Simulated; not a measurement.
# Li4, r2SCAN: a self-consistent calculation at fixed positions

Program: an electronic-structure code (development build), plane waves with its own PAW datasets. The cell is strained, with displaced atoms. It was generated, and needn't be a real material.

## Input

Lengths are in Å, energies in eV and positions fractional. Keys for the starting density, mixing and convergence are left out.

```yaml
crystal:
  lattice:
    - [0.057219, 3.573206, 3.61275]
    - [5.211072, -1.685553, 1.791153]
    - [1.760546, 1.778055, -1.769217]
  atoms:
    - { symbol: Li, position: [0.999574, 0.010102, 0.985951] }
    - { symbol: Li, position: [0.996684, 0.504819, 0.493817] }
    - { symbol: Li, position: [0.502513, 0.262095, 0.258947] }
    - { symbol: Li, position: [0.490213, 0.74669, 0.751492] }
kpoints:
  mp_grid: { grid: [4, 3, 6], shift: [0.5, 0.5, 0.0] }
magnetization:
  spin_polarized: false
scf:
  occupations: { method: gaussian, width: 0.0434 }
  lower_state_search: "off"
hamiltonian:
  pseudopotentials: { kind: paw }
  xc: r2scan
basis:
  ecutwfc: 500
```

## Result

- Free energy: -820.4728 eV per cell, -205.1182 eV per atom (its zero depends on the PAW datasets)
- Energy extrapolated to zero smearing: -820.4712 eV per cell
- Valence electrons: 12
- k-points at the start of the run: 36
- Spin: not polarised

Electrons near each atom are the smooth valence density's integral over a sphere (radii in Å: Li 1.40). The spheres may overlap, only waves up to 11 Å⁻¹ are summed, and the values aren't ionic charges.

| Atom | Electrons |
|---|---|
| Li 1 | 2.44 |
| Li 2 | 2.45 |
| Li 3 | 2.45 |
| Li 4 | 2.44 |

Long-wave Fourier components of the smooth valence density, as its integral over the cell times exp(-iG·r), in electrons:

| h k l | d, Å | Re | Im |
|---|---|---|---|
| 0 1 0 | 5.676 | -0.25 | -0.08 |
| 1 0 0 | 5.080 | 0.00 | -0.05 |
| 1 1 0 | 3.834 | 0.36 | -0.11 |
| 1 -1 0 | 3.739 | 0.04 | 0.03 |
| 0 0 1 | 3.020 | -0.09 | 0.09 |
| 0 1 1 | 2.877 | 0.01 | 0.26 |
| 0 2 0 | 2.838 | 0.00 | -0.13 |
| 1 0 -1 | 2.596 | -0.06 | -0.12 |
| 1 0 1 | 2.595 | 0.20 | 0.05 |
| 2 0 0 | 2.540 | 6.58 | 0.23 |
| 1 1 1 | 2.517 | 6.57 | -0.03 |
| 1 2 0 | 2.505 | 6.51 | -0.37 |
| 0 1 -1 | 2.495 | 6.53 | -0.34 |
| 1 -1 -1 | 2.490 | 6.55 | 0.26 |

This state isn't known to be the ground state.
